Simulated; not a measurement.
# PdO2Ag2, PBEsol with spin-orbit coupling: a self-consistent calculation at fixed positions

Program: an electronic-structure code (development build), plane waves with its own PAW datasets. The cell matches entry 1509691 of the Crystallography Open Database, at 1.043 times its volume per atom.

## Input

Lengths are in Å, energies in eV and positions fractional. Keys for the starting density, mixing and convergence are left out.

```yaml
crystal:
  lattice:
    - [0.0, 3.050485, 0.0]
    - [4.619516, 0.0, 0.0]
    - [2.309758, 1.525242, -5.01868]
  atoms:
    - { symbol: Pd, position: [0.0, 0.0, 0.0], spin: 1, spin_axis: [0.403, 0.26612, -0.87565] }
    - { symbol: O, position: [0.3627, 0.8627, 0.2746] }
    - { symbol: O, position: [0.6373, 0.1373, 0.7254] }
    - { symbol: Ag, position: [0.35758, 0.35758, 0.28484] }
    - { symbol: Ag, position: [0.64242, 0.64242, 0.71516] }
kpoints:
  mp_grid: { grid: [6, 4, 4], shift: [0.0, 0.0, 0.5] }
magnetization:
  noncollinear: true
  spin_orbit: true
scf:
  occupations: { method: fermi_dirac }
hamiltonian:
  pseudopotentials: { kind: paw_fr }
  xc: pbesol
basis:
  ecutwfc: 420
```

## Result

- Free energy: -23075.2927 eV per cell, -4615.0585 eV per atom (its zero depends on the PAW datasets)
- Energy extrapolated to zero smearing: -23075.2817 eV per cell
- Valence electrons: 68
- k-points at the start of the run: 48
- Spin: spinor wavefunctions, with every site's spin moment under 0.01 μB

Electrons near each atom are the smooth valence density's integral over a sphere (radii in Å: Pd 1.40, O 0.95, Ag 1.40). The spheres may overlap, only waves up to 11 Å⁻¹ are summed, and the values aren't ionic charges.

| Atom | Electrons |
|---|---|
| Pd 1 | 17.51 |
| O 2 | 5.54 |
| O 3 | 5.54 |
| Ag 4 | 17.91 |
| Ag 5 | 17.91 |

Long-wave Fourier components of the smooth valence density, as its integral over the cell times exp(-iG·r), in electrons:

| h k l | d, Å | Re | Im |
|---|---|---|---|
| 0 0 1 | 5.019 | 6.48 | 0.00 |
| 0 1 0 | 4.196 | 1.73 | 0.00 |
| 0 1 1 | 4.196 | 1.73 | 0.00 |
| 1 0 0 | 2.919 | -9.71 | 0.00 |
| 1 0 1 | 2.919 | -9.71 | 0.00 |
| 0 1 2 | 2.710 | 24.5 | 0.00 |
| 0 1 -1 | 2.710 | 24.5 | 0.00 |
| 1 1 1 | 2.546 | 24.3 | 0.00 |
| 1 -1 0 | 2.546 | 24.3 | 0.00 |
| 0 0 2 | 2.509 | -17.1 | 0.00 |
| 0 2 1 | 2.310 | 35.9 | 0.00 |
| 1 1 0 | 2.270 | 5.66 | 0.00 |
| 1 -1 -1 | 2.270 | 5.66 | 0.00 |
| 1 1 2 | 2.270 | 5.66 | 0.00 |

This state isn't known to be the ground state.
